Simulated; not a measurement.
# NbS2Na, PBE: a self-consistent calculation at fixed positions

Program: an electronic-structure code (development build), plane waves with its own PAW datasets. The cell is a known structure type with other elements put in, then strained and with its atoms displaced. It was generated, and needn't be a real material.

## Input

Lengths are in Å, energies in eV and positions fractional. Keys for the starting density, mixing and convergence are left out.

```yaml
crystal:
  lattice:
    - [1.667727, 2.891117, 0.059954]
    - [-1.651444, 2.881716, 0.071608]
    - [-0.029831, -1.765216, 7.017751]
  atoms:
    - { symbol: Nb, position: [0.04316, 0.991122, 0.021907] }
    - { symbol: S, position: [0.623749, 0.614414, 0.816848] }
    - { symbol: Na, position: [0.843409, 0.835947, 0.495337] }
    - { symbol: S, position: [0.380694, 0.403384, 0.195666] }
kpoints:
  mp_grid: { grid: [6, 6, 3], shift: [0.0, 0.0, 0.0] }
magnetization:
  spin_polarized: false
scf:
  occupations: { method: gaussian, width: 0.0223 }
  lower_state_search: "off"
hamiltonian:
  pseudopotentials: { kind: paw }
  xc: pbe
basis:
  ecutwfc: 420
```

## Result

- Free energy: -7845.6701 eV per cell, -1961.4175 eV per atom (its zero depends on the PAW datasets)
- Energy extrapolated to zero smearing: -7845.6701 eV per cell
- Valence electrons: 34
- k-points at the start of the run: 56
- Spin: not polarised

Electrons near each atom are the smooth valence density's integral over a sphere (radii in Å: Nb 1.40, S 1.32, Na 1.40). The spheres may overlap, only waves up to 11 Å⁻¹ are summed, and the values aren't ionic charges.

| Atom | Electrons |
|---|---|
| Nb 1 | 12.06 |
| S 2 | 5.65 |
| Na 3 | 8.31 |
| S 4 | 5.95 |

Long-wave Fourier components of the smooth valence density, as the integral over the cell of the density times exp(-iG·r), in electrons:

| h k l | d, Å | Re | Im |
|---|---|---|---|
| 0 0 1 | 7.056 | 6.84 | -1.94 |
| 0 0 2 | 3.528 | 9.74 | -1.37 |
| 1 0 0 | 2.864 | 6.28 | 3.73 |
| 0 1 0 | 2.854 | 5.93 | 6.19 |
| 1 1 -1 | 2.841 | 4.80 | -6.33 |
| 1 1 0 | 2.815 | 4.16 | 4.46 |
| 1 0 -1 | 2.771 | 4.24 | -6.08 |
| 0 1 -1 | 2.750 | 3.90 | -4.24 |
| 0 1 1 | 2.554 | -0.74 | -5.53 |
| 1 0 1 | 2.550 | -1.63 | -7.33 |
| 1 1 -2 | 2.486 | 0.28 | 5.94 |
| 1 1 1 | 2.436 | 10.9 | -7.56 |
| 1 0 -2 | 2.366 | 11.6 | 4.99 |
| 0 0 3 | 2.352 | -4.13 | -2.16 |

This state isn't known to be the ground state.
